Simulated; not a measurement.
# Sm2P2, r2SCAN: a self-consistent calculation at fixed positions

Program: an electronic-structure code (development build), plane waves with its own PAW datasets. The cell matches entry 9008718 of the Crystallography Open Database, at 0.995 times its volume per atom.

## Input

Lengths are in Å, energies in eV and positions fractional. Keys for the starting density, mixing and convergence are left out.

```yaml
crystal:
  lattice:
    - [0.0, 2.87488494, 2.87488494]
    - [5.74976989, 0.0, 5.74976989]
    - [2.87488494, 2.87488494, 0.0]
  atoms:
    - { symbol: Sm, position: [0.0, 0.0, 0.0], spin: 5.0 }
    - { symbol: Sm, position: [0.0, 0.5, 0.0], spin: -5.0 }
    - { symbol: P, position: [0.5, 0.25, 0.5] }
    - { symbol: P, position: [0.5, 0.75, 0.5] }
kpoints:
  mp_grid: { grid: [5, 3, 5], shift: [0.5, 0.0, 0.5] }
magnetization:
  spin_polarized: true
scf:
  occupations: { method: fermi_dirac }
hamiltonian:
  pseudopotentials: { kind: paw }
  xc: r2scan
basis:
  ecutwfc: 500
```

## Result

- Free energy: -18040.7622 eV per cell, -4510.1905 eV per atom (its zero depends on the PAW datasets)
- Energy extrapolated to zero smearing: -18040.7203 eV per cell
- Valence electrons: 42
- k-points at the start of the run: 38 (the crystal's symmetry wasn't imposed)
- Spin: collinear
- Total spin moment of the cell: about 0.0 μB

Electrons near each atom are the smooth valence density's integral over a sphere (radii in Å: Sm 1.40, P 1.39). The spheres may overlap, only waves up to 11 Å⁻¹ are summed, and the values aren't ionic charges. The spin moments are the program's own, from other spheres that don't overlap.

| Atom | Electrons | Spin moment, μB |
|---|---|---|
| Sm 1 | 13.68 | 5.24 |
| Sm 2 | 13.68 | -5.24 |
| P 3 | 4.64 | 0.00 |
| P 4 | 4.64 | 0.00 |

Long-wave Fourier components of the smooth valence density, as its integral over the cell times exp(-iG·r), in electrons:

| h k l | d, Å | Re | Im |
|---|---|---|---|
| 0 2 0 | 3.320 | 14.4 | 0.00 |
| 1 2 1 | 3.320 | 14.4 | 0.00 |
| 0 0 1 | 3.320 | 14.4 | 0.00 |
| 1 0 0 | 3.320 | 14.4 | 0.00 |
| 0 2 1 | 2.875 | 19.9 | 0.00 |
| 1 2 0 | 2.875 | 19.9 | 0.00 |
| 1 0 1 | 2.875 | 19.9 | 0.00 |
| 1 3 0 | 2.213 | 0.04 | 0.00 |
| 1 -1 1 | 2.213 | -0.04 | 0.00 |
| 1 4 1 | 2.033 | 11.1 | 0.00 |
| 0 2 -1 | 2.033 | 11.1 | 0.00 |
| 1 -2 0 | 2.033 | 11.1 | 0.00 |
| 1 0 -1 | 2.033 | 11.1 | 0.00 |
| 1 2 2 | 2.033 | 11.1 | 0.00 |

This state isn't known to be the ground state. An open f shell has many self-consistent states, and a run often ends in a higher one.
